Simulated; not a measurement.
# AsZn, PBE: a self-consistent calculation at fixed positions

Program: an electronic-structure code (development build), plane waves with its own PAW datasets. The system is an isolated atom, molecule or cluster in a periodic box.

## Input

Lengths are in Å, energies in eV and positions fractional. Keys for the starting density, mixing and convergence are left out.

```yaml
crystal:
  lattice:
    - [6.455071, 0.0, 0.0]
    - [0.0, 9.572206, 0.0]
    - [0.0, 0.0, 7.839192]
  atoms:
    - { symbol: As, position: [0.263286, 0.505361, 0.153964] }
    - { symbol: Zn, position: [0.096061, 0.834867, 0.151886] }
kpoints:
  mp_grid: { grid: [1, 1, 1], shift: [0.0, 0.0, 0.0] }
magnetization:
  spin_polarized: false
scf:
  occupations: { method: fermi_dirac }
  lower_state_search: "off"
hamiltonian:
  pseudopotentials: { kind: paw }
  xc: pbe
basis:
  ecutwfc: 420
```

## Result

- Free energy: -8170.2260 eV per cell, -4085.1130 eV per atom (its zero depends on the PAW datasets)
- Energy extrapolated to zero smearing: -8170.0208 eV per cell
- Valence electrons: 27
- k-points at the start of the run: 1
- Spin: not polarised

Electrons near each atom are the smooth valence density's integral over a sphere (radii in Å: As 1.40, Zn 1.40). The spheres may overlap, only waves up to 11 Å⁻¹ are summed, and the values aren't ionic charges.

| Atom | Electrons |
|---|---|
| As 1 | 13.46 |
| Zn 2 | 10.76 |

Long-wave Fourier components of the smooth valence density, as its integral over the cell times exp(-iG·r), in electrons:

| h k l | d, Å | Re | Im |
|---|---|---|---|
| 0 1 0 | 9.572 | -8.54 | 10.3 |
| 0 0 1 | 7.839 | 14.4 | -20.6 |
| 1 0 0 | 6.455 | 7.80 | -19.6 |
| 0 1 1 | 6.065 | 3.52 | 12.1 |
| 0 1 -1 | 6.065 | -12.3 | -0.91 |
| 1 1 0 | 5.352 | 11.0 | 17.2 |
| 1 -1 0 | 5.352 | -0.14 | 2.54 |
| 1 0 1 | 4.983 | -10.8 | -16.5 |
| 1 0 -1 | 4.983 | 19.4 | -4.48 |
| 0 2 0 | 4.786 | 7.53 | 7.97 |
| 1 1 1 | 4.420 | 19.3 | 0.72 |
| 1 1 -1 | 4.420 | -7.29 | 17.7 |
| 1 -1 1 | 4.420 | 1.84 | 1.27 |
| 1 -1 -1 | 4.420 | -2.01 | 1.06 |

This state isn't known to be the ground state.
